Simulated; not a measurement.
# CdB2Cl2, a composed functional: a self-consistent calculation at fixed positions

Program: an electronic-structure code (development build), plane waves with its own PAW datasets. The cell is disordered. It was generated, and needn't be a real material.

## Input

Lengths are in Å, energies in eV and positions fractional. Keys for the starting density, mixing and convergence are left out.

```yaml
crystal:
  lattice:
    - [5.292087, 0.300621, -1.274293]
    - [0.590508, 5.307331, 0.085085]
    - [0.003787, 1.514518, 4.902974]
  atoms:
    - { symbol: Cd, position: [0.164881, 0.735904, 0.055533] }
    - { symbol: B, position: [0.404587, 0.913791, 0.556968] }
    - { symbol: B, position: [0.733217, 0.562476, 0.272087] }
    - { symbol: Cl, position: [0.846636, 0.007986, 0.407993] }
    - { symbol: Cl, position: [0.800297, 0.360704, 0.840318] }
kpoints:
  mp_grid: { grid: [4, 4, 4], shift: [0.5, 0.0, 0.5] }
magnetization:
  spin_polarized: false
scf:
  occupations: { method: fermi_dirac }
  lower_state_search: "off"
hamiltonian:
  pseudopotentials: { kind: paw }
  xc:
    exchange: { pbe: { weight: 1.0, kappa: 0.48, mu: 0.2509 } }
    correlation: lyp
basis:
  ecutwfc: 420
```

## Result

- Free energy: -10731.5477 eV per cell, -2146.3095 eV per atom (its zero depends on the PAW datasets)
- Energy extrapolated to zero smearing: -10731.5398 eV per cell
- Valence electrons: 40
- k-points at the start of the run: 32
- Spin: not polarised

Electrons near each atom are the smooth valence density's integral over a sphere (radii in Å: Cd 1.40, B 1.15, Cl 1.28). The spheres may overlap, only waves up to 11 Å⁻¹ are summed, and the values aren't ionic charges.

| Atom | Electrons |
|---|---|
| Cd 1 | 18.48 |
| B 2 | 1.84 |
| B 3 | 1.91 |
| Cl 4 | 6.07 |
| Cl 5 | 6.07 |

Long-wave Fourier components of the smooth valence density, as its integral over the cell times exp(-iG·r), in electrons:

| h k l | d, Å | Re | Im |
|---|---|---|---|
| 1 0 0 | 5.180 | 11.7 | -3.86 |
| 0 1 0 | 4.933 | 0.24 | 14.2 |
| 0 0 1 | 4.697 | 12.0 | -5.35 |
| 0 1 1 | 4.229 | 0.60 | 9.46 |
| 1 1 0 | 4.093 | 17.2 | 5.67 |
| 1 0 -1 | 4.074 | 11.7 | -9.65 |
| 1 -1 -1 | 3.342 | -14.7 | -8.22 |
| 1 1 1 | 3.213 | 16.7 | 1.31 |
| 1 -1 0 | 3.210 | -14.9 | -5.42 |
| 1 0 1 | 3.087 | 2.34 | -14.0 |
| 1 1 -1 | 2.973 | 3.95 | 7.65 |
| 0 1 -1 | 2.925 | -12.8 | 12.5 |
| 0 2 1 | 2.593 | -18.3 | 0.77 |
| 2 0 0 | 2.590 | -9.41 | -5.73 |

This state isn't known to be the ground state.
